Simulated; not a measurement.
# SnCo2Nb, PBE: a self-consistent calculation at fixed positions

Program: an electronic-structure code (development build), plane waves with its own PAW datasets. The cell is strained, with displaced atoms. It was generated, and needn't be a real material.

## Input

Lengths are in Å, energies in eV and positions fractional. Keys for the starting density, mixing and convergence are left out.

```yaml
crystal:
  lattice:
    - [0.164596, 3.010662, 2.888562]
    - [3.022579, 0.081532, 2.971626]
    - [3.042955, 3.114102, 0.061155]
  atoms:
    - { symbol: Sn, position: [0.507908, 0.472401, 0.513615] }
    - { symbol: Co, position: [0.239704, 0.268621, 0.236839] }
    - { symbol: Co, position: [0.771717, 0.739391, 0.718173] }
    - { symbol: Nb, position: [0.026841, 0.970128, 0.996673] }
kpoints:
  mp_grid: { grid: [6, 5, 5], shift: [0.5, 0.0, 0.0] }
magnetization:
  spin_polarized: false
scf:
  occupations: { method: fermi_dirac }
  lower_state_search: "off"
hamiltonian:
  pseudopotentials: { kind: paw }
  xc: pbe
basis:
  ecutwfc: 420
```

## Result

- Free energy: -20828.3572 eV per cell, -5207.0893 eV per atom (its zero depends on the PAW datasets)
- Energy extrapolated to zero smearing: -20828.2861 eV per cell
- Valence electrons: 61
- k-points at the start of the run: 75
- Spin: not polarised

Electrons near each atom are the smooth valence density's integral over a sphere (radii in Å: Sn 1.40, Co 1.39, Nb 1.40). The spheres may overlap, only waves up to 11 Å⁻¹ are summed, and the values aren't ionic charges.

| Atom | Electrons |
|---|---|
| Sn 1 | 12.92 |
| Co 2 | 17.34 |
| Co 3 | 17.34 |
| Nb 4 | 11.77 |

Long-wave Fourier components of the smooth valence density, as its integral over the cell times exp(-iG·r), in electrons:

| h k l | d, Å | Re | Im |
|---|---|---|---|
| 1 1 1 | 3.530 | 0.08 | 0.07 |
| 0 0 1 | 3.431 | -2.84 | 0.71 |
| 0 1 0 | 3.407 | -3.78 | -0.04 |
| 1 0 0 | 3.278 | 1.27 | -0.93 |
| 1 0 1 | 3.017 | -10.4 | -4.85 |
| 0 1 1 | 2.943 | -10.2 | -0.78 |
| 1 1 0 | 2.897 | -10.5 | 2.64 |
| 1 1 2 | 2.176 | 30.1 | 4.50 |
| 1 2 1 | 2.118 | 29.4 | 3.19 |
| 0 1 -1 | 2.100 | 29.0 | -1.24 |
| 2 1 1 | 2.079 | 29.2 | 0.32 |
| 1 -1 0 | 2.044 | 27.9 | -2.70 |
| 1 0 -1 | 2.015 | 27.6 | -3.87 |
| 2 1 2 | 1.844 | -1.65 | 0.07 |

This state isn't known to be the ground state.
